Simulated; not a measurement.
# F6SnCu, a composed functional: a self-consistent calculation at fixed positions

Program: an electronic-structure code (development build), plane waves with its own PAW datasets. The cell is strained, with displaced atoms. It was generated, and needn't be a real material.

## Input

Lengths are in Å, energies in eV and positions fractional. Keys for the starting density, mixing and convergence are left out.

```yaml
crystal:
  lattice:
    - [3.095555, 1.498288, 4.281865]
    - [-2.235422, 4.53524, -0.061358]
    - [-2.451387, 1.441846, 4.219007]
  atoms:
    - { symbol: F, position: [0.742265, 0.246821, 0.123389] }
    - { symbol: F, position: [0.248802, 0.748324, 0.868544] }
    - { symbol: F, position: [0.75738, 0.621669, 0.519829] }
    - { symbol: F, position: [0.266531, 0.386036, 0.480451] }
    - { symbol: Sn, position: [0.502866, 0.496608, 0.005302] }
    - { symbol: Cu, position: [0.999148, 0.99964, 0.990499] }
    - { symbol: F, position: [0.254713, 0.122857, 0.113735] }
    - { symbol: F, position: [0.743159, 0.875892, 0.890544] }
kpoints:
  mp_grid: { grid: [4, 4, 5], shift: [0.5, 0.0, 0.5] }
magnetization:
  spin_polarized: false
scf:
  occupations: { method: fermi_dirac }
  lower_state_search: "off"
hamiltonian:
  pseudopotentials: { kind: paw }
  xc: { exchange: r2scan, correlation: pbesol }
basis:
  ecutwfc: 500
```

## Result

- Free energy: -17552.7093 eV per cell, -2194.0887 eV per atom (its zero depends on the PAW datasets)
- Energy extrapolated to zero smearing: -17552.6238 eV per cell
- Valence electrons: 75
- k-points at the start of the run: 40
- Spin: not polarised

Electrons near each atom are the smooth valence density's integral over a sphere (radii in Å: F 0.96, Sn 1.40, Cu 1.40). The spheres may overlap, only waves up to 11 Å⁻¹ are summed, and the values aren't ionic charges.

| Atom | Electrons |
|---|---|
| F 1 | 6.80 |
| F 2 | 6.76 |
| F 3 | 6.77 |
| F 4 | 6.79 |
| Sn 5 | 12.79 |
| Cu 6 | 18.70 |
| F 7 | 6.78 |
| F 8 | 6.80 |

Long-wave Fourier components of the smooth valence density, as its integral over the cell times exp(-iG·r), in electrons:

| h k l | d, Å | Re | Im |
|---|---|---|---|
| 1 0 0 | 4.705 | 5.00 | 0.29 |
| 0 1 0 | 4.320 | 5.89 | 0.09 |
| 1 0 1 | 4.258 | 5.35 | 2.16 |
| 0 1 1 | 4.150 | 6.56 | 0.52 |
| 0 0 1 | 3.877 | 30.7 | 0.72 |
| 1 -1 0 | 3.743 | 29.2 | -0.89 |
| 1 1 1 | 3.674 | 30.0 | 0.51 |
| 1 1 0 | 2.816 | 17.5 | 1.20 |
| 1 -1 -1 | 2.748 | 16.3 | -0.16 |
| 2 0 1 | 2.730 | 16.4 | -1.73 |
| 1 -1 1 | 2.641 | 7.80 | 0.36 |
| 1 1 2 | 2.540 | 4.09 | 2.21 |
| 0 2 1 | 2.526 | 7.38 | 0.56 |
| 1 0 -1 | 2.438 | 6.65 | -0.82 |

This state isn't known to be the ground state.
